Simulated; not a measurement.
# Y2P2Al2, r2SCAN: a self-consistent calculation at fixed positions

Program: an electronic-structure code (development build), plane waves with its own PAW datasets. The cell is a known structure type with other elements put in, at an estimated volume. It was generated, and needn't be a real material.

## Input

Lengths are in Å, energies in eV and positions fractional. Keys for the starting density, mixing and convergence are left out.

```yaml
crystal:
  lattice:
    - [4.034752, 0.0, 0.0]
    - [2.017376, -5.199834, 0.0]
    - [0.0, 0.0, -5.74233]
  atoms:
    - { symbol: "Y", position: [0.3099, 0.3802, 0.75] }
    - { symbol: "Y", position: [0.6901, 0.6198, 0.25] }
    - { symbol: P, position: [0.6058, 0.7884, 0.75] }
    - { symbol: P, position: [0.3942, 0.2116, 0.25] }
    - { symbol: Al, position: [0.0, 0.0, 0.0] }
    - { symbol: Al, position: [0.0, 0.0, 0.5] }
kpoints:
  mp_grid: { grid: [5, 4, 3], shift: [0.5, 0.0, 0.0] }
magnetization:
  spin_polarized: false
scf:
  occupations: { method: gaussian, width: 0.2295 }
  lower_state_search: "off"
hamiltonian:
  pseudopotentials: { kind: paw }
  xc: r2scan
basis:
  ecutwfc: 500
```

## Result

- Free energy: -10324.2401 eV per cell, -1720.7067 eV per atom (its zero depends on the PAW datasets)
- Energy extrapolated to zero smearing: -10324.2143 eV per cell
- Valence electrons: 38
- k-points at the start of the run: 22
- Spin: not polarised

Electrons near each atom are the smooth valence density's integral over a sphere (radii in Å: Y 1.40, P 1.39, Al 1.40). The spheres may overlap, only waves up to 11 Å⁻¹ are summed, and the values aren't ionic charges.

| Atom | Electrons |
|---|---|
| Y 1 | 8.86 |
| Y 2 | 8.86 |
| P 3 | 4.60 |
| P 4 | 4.60 |
| Al 5 | 2.05 |
| Al 6 | 2.05 |

Long-wave Fourier components of the smooth valence density, as its integral over the cell times exp(-iG·r), in electrons:

| h k l | d, Å | Re | Im |
|---|---|---|---|
| 0 1 0 | 5.200 | -6.78 | 0.00 |
| 0 1 1 | 3.854 | 3.95 | 0.00 |
| 0 1 -1 | 3.854 | -3.95 | 0.00 |
| 1 0 0 | 3.762 | -6.88 | 0.00 |
| 1 1 0 | 3.762 | -6.88 | 0.00 |
| 1 0 1 | 3.147 | 7.64 | 0.00 |
| 1 0 -1 | 3.147 | -7.64 | 0.00 |
| 1 1 1 | 3.147 | -7.64 | 0.00 |
| 1 1 -1 | 3.147 | 7.64 | 0.00 |
| 0 0 2 | 2.871 | -12.5 | 0.00 |
| 1 2 0 | 2.629 | 9.40 | 0.00 |
| 1 -1 0 | 2.629 | 9.39 | 0.00 |
| 0 2 0 | 2.600 | -1.48 | 0.00 |
| 0 1 2 | 2.514 | 5.76 | 0.00 |

This state isn't known to be the ground state.
